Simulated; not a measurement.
# GeBAl, a composed functional: a self-consistent calculation at fixed positions

Program: an electronic-structure code (development build), plane waves with its own PAW datasets. The cell is a known structure type with other elements put in, then strained and with its atoms displaced. It was generated, and needn't be a real material.

## Input

Lengths are in Å, energies in eV and positions fractional. Keys for the starting density, mixing and convergence are left out.

```yaml
crystal:
  lattice:
    - [-0.130176, 2.810148, 2.935781]
    - [2.877033, -0.078288, 2.883894]
    - [2.864161, 2.745388, -0.065417]
  atoms:
    - { symbol: Ge, position: [0.466231, 0.492811, 0.520574] }
    - { symbol: B, position: [0.685402, 0.790394, 0.754591] }
    - { symbol: Al, position: [0.248854, 0.224068, 0.244789] }
kpoints:
  mp_grid: { grid: [5, 5, 5], shift: [0.5, 0.5, 0.5] }
magnetization:
  spin_polarized: false
scf:
  occupations: { method: gaussian, width: 0.0568 }
  lower_state_search: "off"
hamiltonian:
  pseudopotentials: { kind: paw }
  xc: { exchange: { rpbe: 0.65, rpw86: 0.35 }, correlation: pbe }
basis:
  ecutwfc: 420
```

## Result

- Free energy: -5007.1767 eV per cell, -1669.0589 eV per atom (its zero depends on the PAW datasets)
- Energy extrapolated to zero smearing: -5007.1760 eV per cell
- Valence electrons: 20
- k-points at the start of the run: 63
- Spin: not polarised

Electrons near each atom are the smooth valence density's integral over a sphere (radii in Å: Ge 1.40, B 1.15, Al 1.40). The spheres may overlap, only waves up to 11 Å⁻¹ are summed, and the values aren't ionic charges.

| Atom | Electrons |
|---|---|
| Ge 1 | 13.19 |
| B 2 | 2.33 |
| Al 3 | 2.18 |

Long-wave Fourier components of the smooth valence density, as its integral over the cell times exp(-iG·r), in electrons:

| h k l | d, Å | Re | Im |
|---|---|---|---|
| 1 0 0 | 3.438 | -10.8 | -1.53 |
| 0 1 0 | 3.361 | -9.77 | 0.31 |
| 0 0 1 | 3.335 | -10.1 | 2.15 |
| 1 1 1 | 3.239 | -9.97 | -2.12 |
| 1 1 0 | 2.941 | 7.55 | 2.21 |
| 0 1 1 | 2.931 | 7.89 | -0.54 |
| 1 0 1 | 2.814 | 7.85 | 0.35 |
| 1 0 -1 | 2.119 | 7.59 | 2.77 |
| 1 -1 0 | 2.083 | 7.70 | 1.55 |
| 0 1 -1 | 2.040 | 7.55 | 1.17 |
| 1 2 1 | 2.036 | 7.56 | 1.18 |
| 2 1 1 | 2.027 | 7.21 | 2.64 |
| 1 1 2 | 1.981 | 7.40 | -0.01 |
| 1 -1 -1 | 1.806 | -6.23 | -2.28 |

This state isn't known to be the ground state.
